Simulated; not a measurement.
# Fe2As4, HSE06: a self-consistent calculation at fixed positions

Program: an electronic-structure code (development build), plane waves with its own PAW datasets. The cell is strained, with displaced atoms. It was generated, and needn't be a real material.

## Input

Lengths are in Å, energies in eV and positions fractional. Keys for the starting density, mixing and convergence are left out.

```yaml
crystal:
  lattice:
    - [5.396132, -0.07721, -0.068707]
    - [-0.087181, 6.047553, 0.050597]
    - [-0.037355, 0.024363, 2.966191]
  atoms:
    - { symbol: Fe, position: [0.006772, 0.007713, 0.989622] }
    - { symbol: Fe, position: [0.500718, 0.496734, 0.514094] }
    - { symbol: As, position: [0.177874, 0.367516, 0.006248] }
    - { symbol: As, position: [0.811814, 0.650085, 0.000697] }
    - { symbol: As, position: [0.670839, 0.139885, 0.523439] }
    - { symbol: As, position: [0.324668, 0.864884, 0.505538] }
kpoints:
  mp_grid: { grid: [2, 2, 4], shift: [0, 0, 0] }
magnetization:
  spin_polarized: false
scf:
  occupations: { method: fermi_dirac }
hamiltonian:
  pseudopotentials: { kind: paw }
  xc: hse06
basis:
  ecutwfc: 420
```

## Result

The hybrid ran on the mesh above. Its free energy and density were then corrected to a 4×3×6 mesh, by adding the change that a PBE run showed between the two meshes.

- Free energy: -28386.5124 eV per cell, -4731.0854 eV per atom (its zero depends on the PAW datasets)
- Valence electrons: 92
- k-points at the start of the run: 12
- Spin: not polarised

Electrons near each atom are the smooth valence density's integral over a sphere (radii in Å: Fe 1.40, As 1.40). The spheres may overlap, only waves up to 11 Å⁻¹ are summed, and the values aren't ionic charges.

| Atom | Electrons |
|---|---|
| Fe 1 | 16.09 |
| Fe 2 | 16.16 |
| As 3 | 14.16 |
| As 4 | 14.13 |
| As 5 | 14.14 |
| As 6 | 14.14 |

Long-wave Fourier components of the smooth valence density, as its integral over the cell times exp(-iG·r), in electrons:

| h k l | d, Å | Re | Im |
|---|---|---|---|
| 0 1 0 | 6.045 | 0.48 | -0.35 |
| 1 0 0 | 5.393 | -1.46 | -0.38 |
| 1 -1 0 | 4.082 | 14.1 | 0.00 |
| 1 1 0 | 3.969 | 12.3 | -0.48 |
| 0 2 0 | 3.023 | 15.7 | -0.09 |
| 0 0 1 | 2.965 | 0.13 | 3.15 |
| 2 0 0 | 2.697 | -1.55 | -2.10 |
| 0 1 1 | 2.679 | -1.64 | 1.56 |
| 1 -2 0 | 2.669 | -32.5 | -2.14 |
| 0 1 -1 | 2.646 | -2.85 | -0.64 |
| 1 0 -1 | 2.626 | 38.2 | 1.14 |
| 1 2 0 | 2.605 | 31.5 | -3.24 |
| 1 0 1 | 2.571 | 35.3 | -1.24 |
| 2 -1 0 | 2.489 | 21.8 | 2.21 |

This state isn't known to be the ground state.
